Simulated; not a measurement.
# ZnRh, PBE with spin-orbit coupling: a self-consistent calculation at fixed positions

Program: an electronic-structure code (development build), plane waves with its own PAW datasets. The cell is a known structure type with other elements put in, at an estimated volume. It was generated, and needn't be a real material.

## Input

Lengths are in Å, energies in eV and positions fractional. Keys for the starting density, mixing and convergence are left out.

```yaml
crystal:
  lattice:
    - [0.0, 2.8014097, 2.8014097]
    - [2.8014097, 0.0, 2.8014097]
    - [2.8014097, 2.8014097, 0.0]
  atoms:
    - { symbol: Zn, position: [0.25, 0.25, 0.25] }
    - { symbol: Rh, position: [0.0, 0.0, 0.0], spin: 1, spin_axis: [-0.18724, 0.12628, -0.97416] }
kpoints:
  mp_grid: { grid: [6, 6, 6], shift: [0.0, 0.0, 0.0] }
magnetization:
  noncollinear: true
  spin_orbit: true
scf:
  occupations: { method: gaussian, width: 0.018 }
hamiltonian:
  pseudopotentials: { kind: paw_fr }
  xc: pbe
basis:
  ecutwfc: 420
```

## Result

- Free energy: -9722.0161 eV per cell, -4861.0080 eV per atom (its zero depends on the PAW datasets)
- Energy extrapolated to zero smearing: -9722.0159 eV per cell
- Valence electrons: 29
- k-points at the start of the run: 216
- Spin: spinor wavefunctions
- Total spin moment of the cell: about (0.0, 0.0, -0.1) μB

Electrons near each atom are the smooth valence density's integral over a sphere (radii in Å: Zn 1.40, Rh 1.40). The spheres may overlap, only waves up to 11 Å⁻¹ are summed, and the values aren't ionic charges. The spin moments are the program's own, under a smooth weight round each atom that overlaps its neighbours', so an atom can show some of a neighbour's spin and they needn't add up to the total.

| Atom | Electrons | Spin moment (x, y, z), μB |
|---|---|---|
| Zn 1 | 11.45 | 0.00, 0.00, 0.00 |
| Rh 2 | 16.13 | -0.01, 0.01, -0.06 |

Long-wave Fourier components of the smooth valence density, as its integral over the cell times exp(-iG·r), in electrons:

| h k l | d, Å | Re | Im |
|---|---|---|---|
| 0 0 1 | 3.235 | 11.3 | -8.74 |
| 0 1 0 | 3.235 | 11.3 | -8.74 |
| 1 0 0 | 3.235 | 11.3 | -8.74 |
| 1 1 1 | 3.235 | 11.3 | 8.74 |
| 0 1 1 | 2.801 | 2.02 | 0.00 |
| 1 0 1 | 2.801 | 2.02 | 0.00 |
| 1 1 0 | 2.801 | 2.02 | 0.00 |
| 1 2 1 | 1.981 | 13.0 | 0.00 |
| 2 1 1 | 1.981 | 13.0 | 0.00 |
| 0 1 -1 | 1.981 | 13.0 | 0.00 |
| 1 0 -1 | 1.981 | 13.0 | 0.00 |
| 1 1 2 | 1.981 | 13.0 | 0.00 |
| 1 -1 0 | 1.981 | 13.0 | 0.00 |
| 0 1 2 | 1.689 | 4.98 | 5.44 |

This state isn't known to be the ground state.
